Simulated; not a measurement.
# F12Br2Au2, PBE: a self-consistent calculation at fixed positions

Program: an electronic-structure code (development build), plane waves with its own PAW datasets. The cell is strained, with displaced atoms. It was generated, and needn't be a real material.

## Input

Lengths are in Å, energies in eV and positions fractional. Keys for the starting density, mixing and convergence are left out.

```yaml
crystal:
  lattice:
    - [5.192734, 0.00961, 0.046353]
    - [0.010346, 5.76232, -0.087981]
    - [-1.582615, -0.132436, 8.43929]
  atoms:
    - { symbol: F, position: [0.358582, 0.045585, 0.284115] }
    - { symbol: F, position: [0.656461, 0.590246, 0.721272] }
    - { symbol: F, position: [0.81714, 0.892339, 0.419963] }
    - { symbol: F, position: [0.221258, 0.403976, 0.593942] }
    - { symbol: F, position: [0.743467, 0.462643, 0.369623] }
    - { symbol: F, position: [0.277704, 0.945922, 0.618895] }
    - { symbol: F, position: [0.306308, 0.024101, 0.946594] }
    - { symbol: F, position: [0.697764, 0.511299, 0.058204] }
    - { symbol: F, position: [0.16987, 0.430871, 0.907575] }
    - { symbol: F, position: [0.834932, 0.927617, 0.07788] }
    - { symbol: Br, position: [0.402739, 0.251681, 0.675404] }
    - { symbol: Br, position: [0.507084, 0.768075, 0.310323] }
    - { symbol: Au, position: [0.267909, 0.21693, 0.06407] }
    - { symbol: Au, position: [0.724089, 0.751254, 0.900154] }
    - { symbol: F, position: [0.256073, 0.532295, 0.23285] }
    - { symbol: F, position: [0.77819, 0.024583, 0.765499] }
kpoints:
  mp_grid: { grid: [4, 3, 2], shift: [0.5, 0.0, 0.5] }
magnetization:
  spin_polarized: false
scf:
  occupations: { method: fermi_dirac }
  lower_state_search: "off"
hamiltonian:
  pseudopotentials: { kind: paw }
  xc: pbe
basis:
  ecutwfc: 420
```

## Result

- Free energy: -41536.3256 eV per cell, -2596.0204 eV per atom (its zero depends on the PAW datasets)
- Energy extrapolated to zero smearing: -41536.3243 eV per cell
- Valence electrons: 136
- k-points at the start of the run: 12
- Spin: not polarised

Electrons near each atom are the smooth valence density's integral over a sphere (radii in Å: F 0.96, Br 1.40, Au 1.40). The spheres may overlap, only waves up to 11 Å⁻¹ are summed, and the values aren't ionic charges.

| Atom | Electrons |
|---|---|
| F 1 | 6.73 |
| F 2 | 6.83 |
| F 3 | 6.64 |
| F 4 | 7.05 |
| F 5 | 6.56 |
| F 6 | 6.59 |
| F 7 | 7.31 |
| F 8 | 6.63 |
| F 9 | 6.71 |
| F 10 | 6.77 |
| Br 11 | 8.47 |
| Br 12 | 6.74 |
| Au 13 | 19.47 |
| Au 14 | 18.72 |
| F 15 | 6.67 |
| F 16 | 6.64 |

Long-wave Fourier components of the smooth valence density, as its integral over the cell times exp(-iG·r), in electrons:

| h k l | d, Å | Re | Im |
|---|---|---|---|
| 0 0 1 | 8.450 | 27.3 | 3.61 |
| 0 1 0 | 5.760 | 4.10 | 3.10 |
| 1 0 0 | 5.112 | -15.0 | -2.05 |
| 0 1 -1 | 4.829 | 7.10 | -4.15 |
| 1 0 -1 | 4.760 | 10.3 | -1.08 |
| 0 1 1 | 4.693 | -2.41 | -0.91 |
| 0 0 2 | 4.225 | 6.75 | 3.09 |
| 1 0 1 | 4.069 | -8.80 | 0.40 |
| 1 -1 0 | 3.827 | 39.9 | -2.47 |
| 1 1 0 | 3.820 | -39.6 | -5.01 |
| 1 1 -1 | 3.697 | -20.8 | 2.63 |
| 1 -1 -1 | 3.642 | 26.7 | -8.06 |
| 1 0 -2 | 3.580 | 36.4 | -4.67 |
| 0 1 -2 | 3.458 | 24.8 | -5.75 |

This state isn't known to be the ground state.
